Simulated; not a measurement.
# Cs2YSi6Na, PBE: a self-consistent calculation at fixed positions

Program: an electronic-structure code (development build), plane waves with its own PAW datasets. The cell is a known structure type with other elements put in, then strained and with its atoms displaced. It was generated, and needn't be a real material.

## Input

Lengths are in Å, energies in eV and positions fractional. Keys for the starting density, mixing and convergence are left out.

```yaml
crystal:
  lattice:
    - [0.140698, 5.152507, 5.087085]
    - [5.145426, 0.163406, 5.064378]
    - [5.071908, 5.056281, 0.236924]
  atoms:
    - { symbol: Cs, position: [0.257433, 0.245722, 0.246518] }
    - { symbol: Cs, position: [0.738607, 0.732372, 0.736116] }
    - { symbol: "Y", position: [0.023043, 0.982994, 0.990657] }
    - { symbol: Si, position: [0.773062, 0.22679, 0.260437] }
    - { symbol: Si, position: [0.248644, 0.715755, 0.294602] }
    - { symbol: Si, position: [0.228654, 0.781584, 0.734823] }
    - { symbol: Si, position: [0.734989, 0.278315, 0.745508] }
    - { symbol: Si, position: [0.261363, 0.257549, 0.724744] }
    - { symbol: Si, position: [0.698718, 0.786867, 0.291099] }
    - { symbol: Na, position: [0.481766, 0.486813, 0.500886] }
kpoints:
  mp_grid: { grid: [3, 3, 3], shift: [0.0, 0.5, 0.5] }
magnetization:
  spin_polarized: false
scf:
  occupations: { method: fermi_dirac }
  lower_state_search: "off"
hamiltonian:
  pseudopotentials: { kind: paw }
  xc: pbe
basis:
  ecutwfc: 420
```

## Result

- Free energy: -20479.8371 eV per cell, -2047.9837 eV per atom (its zero depends on the PAW datasets)
- Energy extrapolated to zero smearing: -20479.7381 eV per cell
- Valence electrons: 62
- k-points at the start of the run: 14
- Spin: not polarised

Electrons near each atom are the smooth valence density's integral over a sphere (radii in Å: Cs 1.40, Y 1.40, Si 1.40, Na 1.40). The spheres may overlap, only waves up to 11 Å⁻¹ are summed, and the values aren't ionic charges.

| Atom | Electrons |
|---|---|
| Cs 1 | 6.75 |
| Cs 2 | 6.76 |
| Y 3 | 9.55 |
| Si 4 | 2.93 |
| Si 5 | 2.99 |
| Si 6 | 3.10 |
| Si 7 | 2.89 |
| Si 8 | 3.03 |
| Si 9 | 2.92 |
| Na 10 | 9.12 |

Long-wave Fourier components of the smooth valence density, as its integral over the cell times exp(-iG·r), in electrons:

| h k l | d, Å | Re | Im |
|---|---|---|---|
| 1 1 1 | 5.989 | 3.02 | -1.17 |
| 1 0 0 | 5.769 | -0.63 | -2.38 |
| 0 1 0 | 5.733 | 0.53 | 0.10 |
| 0 0 1 | 5.620 | -2.24 | 0.70 |
| 0 1 1 | 5.035 | 9.00 | -0.85 |
| 1 0 1 | 5.017 | 9.32 | 0.20 |
| 1 1 0 | 4.949 | 9.21 | 0.56 |
| 2 1 1 | 3.618 | 18.0 | 2.30 |
| 1 2 1 | 3.607 | 18.1 | 5.04 |
| 1 1 2 | 3.575 | 18.0 | 3.58 |
| 1 -1 0 | 3.533 | 18.1 | -1.16 |
| 1 0 -1 | 3.457 | 18.0 | -0.59 |
| 0 1 -1 | 3.436 | 18.0 | 0.74 |
| 1 2 2 | 3.092 | -1.55 | -1.42 |

This state isn't known to be the ground state.
